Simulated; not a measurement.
# Nd2Os4, PBE: a self-consistent calculation at fixed positions

Program: an electronic-structure code (development build), plane waves with its own PAW datasets. The cell is a known structure type with other elements put in, then strained and with its atoms displaced. It was generated, and needn't be a real material.

## Input

Lengths are in Å, energies in eV and positions fractional. Keys for the starting density, mixing and convergence are left out.

```yaml
crystal:
  lattice:
    - [-0.021113, 3.991223, 3.917544]
    - [3.845554, 0.025187, 3.871245]
    - [3.913882, 4.013251, -0.043141]
  atoms:
    - { symbol: Nd, position: [0.967968, 0.996651, 0.029017] }
    - { symbol: Nd, position: [0.230223, 0.232199, 0.276474] }
    - { symbol: Os, position: [0.599342, 0.621011, 0.633847] }
    - { symbol: Os, position: [0.111569, 0.61523, 0.645358] }
    - { symbol: Os, position: [0.58938, 0.596497, 0.161744] }
    - { symbol: Os, position: [0.62902, 0.094875, 0.642538] }
kpoints:
  mp_grid: { grid: [4, 4, 4], shift: [0.5, 0.5, 0.0] }
magnetization:
  spin_polarized: false
scf:
  occupations: { method: fermi_dirac }
  lower_state_search: "off"
hamiltonian:
  pseudopotentials: { kind: paw }
  xc: pbe
basis:
  ecutwfc: 420
```

## Result

- Free energy: -60197.8774 eV per cell, -10032.9796 eV per atom (its zero depends on the PAW datasets)
- Energy extrapolated to zero smearing: -60197.3579 eV per cell
- Valence electrons: 92
- k-points at the start of the run: 32
- Spin: not polarised

Electrons near each atom are the smooth valence density's integral over a sphere (radii in Å: Nd 1.40, Os 1.40). The spheres may overlap, only waves up to 11 Å⁻¹ are summed, and the values aren't ionic charges.

| Atom | Electrons |
|---|---|
| Nd 1 | 11.57 |
| Nd 2 | 11.58 |
| Os 3 | 14.74 |
| Os 4 | 14.74 |
| Os 5 | 14.73 |
| Os 6 | 14.75 |

Long-wave Fourier components of the smooth valence density, as the integral over the cell of the density times exp(-iG·r), in electrons:

| h k l | d, Å | Re | Im |
|---|---|---|---|
| 0 0 1 | 4.591 | -9.07 | 6.76 |
| 1 0 0 | 4.557 | -8.81 | 7.08 |
| 1 1 1 | 4.523 | -7.35 | -8.27 |
| 0 1 0 | 4.485 | -7.30 | 7.30 |
| 1 0 1 | 3.989 | 0.25 | 0.71 |
| 1 1 0 | 3.915 | 3.09 | 0.71 |
| 0 1 1 | 3.889 | -1.51 | -0.94 |
| 1 1 2 | 2.802 | 11.6 | -2.94 |
| 2 1 1 | 2.796 | 11.2 | 2.73 |
| 0 1 -1 | 2.793 | 12.2 | -0.82 |
| 1 0 -1 | 2.791 | 11.8 | 0.92 |
| 1 -1 0 | 2.768 | 11.5 | 4.22 |
| 1 2 1 | 2.728 | 11.0 | 1.54 |
| 1 0 2 | 2.409 | 16.4 | 12.1 |

This state isn't known to be the ground state. Spin polarisation was switched off, and a magnetic state may lie much lower.
